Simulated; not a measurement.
# Mn8Sn4, PBE: a self-consistent calculation at fixed positions

Program: an electronic-structure code (development build), plane waves with its own PAW datasets. The cell is strained, with displaced atoms. It was generated, and needn't be a real material.

## Input

Lengths are in Å, energies in eV and positions fractional. Keys for the starting density, mixing and convergence are left out.

```yaml
crystal:
  lattice:
    - [2.357627, 3.819529, -5.843952]
    - [-2.247217, 3.713728, -0.029004]
    - [2.155821, 3.618905, 5.625232]
  atoms:
    - { symbol: Mn, position: [0.002127, 0.013023, 0.998469] }
    - { symbol: Mn, position: [0.506027, 0.002028, 0.512053] }
    - { symbol: Mn, position: [0.244549, 0.00882, 0.75451] }
    - { symbol: Mn, position: [0.759382, 0.023309, 0.247849] }
    - { symbol: Sn, position: [0.035222, 0.339196, 0.29021] }
    - { symbol: Sn, position: [0.547129, 0.331589, 0.793702] }
    - { symbol: Sn, position: [0.460082, 0.680051, 0.210926] }
    - { symbol: Sn, position: [0.959378, 0.665881, 0.705633] }
    - { symbol: Mn, position: [0.287694, 0.334009, 0.037913] }
    - { symbol: Mn, position: [0.796801, 0.324996, 0.547773] }
    - { symbol: Mn, position: [0.205789, 0.653529, 0.462335] }
    - { symbol: Mn, position: [0.711277, 0.677163, 0.960439] }
kpoints:
  mp_grid: { grid: [3, 5, 3], shift: [0.5, 0.0, 0.5] }
magnetization:
  spin_polarized: false
scf:
  occupations: { method: fermi_dirac }
  lower_state_search: "off"
hamiltonian:
  pseudopotentials: { kind: paw }
  xc: pbe
basis:
  ecutwfc: 420
```

## Result

- Free energy: -55279.1007 eV per cell, -4606.5917 eV per atom (its zero depends on the PAW datasets)
- Energy extrapolated to zero smearing: -55278.4767 eV per cell
- Valence electrons: 176
- k-points at the start of the run: 23
- Spin: not polarised

Electrons near each atom are the smooth valence density's integral over a sphere (radii in Å: Mn 1.40, Sn 1.40). The spheres may overlap, only waves up to 11 Å⁻¹ are summed, and the values aren't ionic charges.

| Atom | Electrons |
|---|---|
| Mn 1 | 14.32 |
| Mn 2 | 14.28 |
| Mn 3 | 14.31 |
| Mn 4 | 14.32 |
| Sn 5 | 12.53 |
| Sn 6 | 12.52 |
| Sn 7 | 12.47 |
| Sn 8 | 12.55 |
| Mn 9 | 14.57 |
| Mn 10 | 14.63 |
| Mn 11 | 14.57 |
| Mn 12 | 14.62 |

Long-wave Fourier components of the smooth valence density, as its integral over the cell times exp(-iG·r), in electrons:

| h k l | d, Å | Re | Im |
|---|---|---|---|
| 1 0 0 | 6.544 | 2.74 | 1.18 |
| 0 0 1 | 6.254 | 0.66 | 1.96 |
| 1 0 -1 | 5.729 | -0.66 | 0.32 |
| 1 1 0 | 4.076 | 0.08 | -0.07 |
| 0 1 1 | 4.037 | 1.69 | 0.66 |
| 1 0 1 | 3.853 | 4.37 | -1.37 |
| 0 1 0 | 3.848 | 4.72 | -3.47 |
| 1 1 1 | 3.715 | 2.75 | -4.64 |
| 2 0 -1 | 3.491 | -4.37 | 0.17 |
| 1 0 -2 | 3.357 | -1.78 | -1.71 |
| 2 0 0 | 3.272 | -7.38 | -0.56 |
| 1 -1 -1 | 3.211 | 8.06 | -1.84 |
| 1 1 -1 | 3.177 | -7.16 | -0.43 |
| 2 1 0 | 3.169 | 8.30 | 2.00 |

This state isn't known to be the ground state.
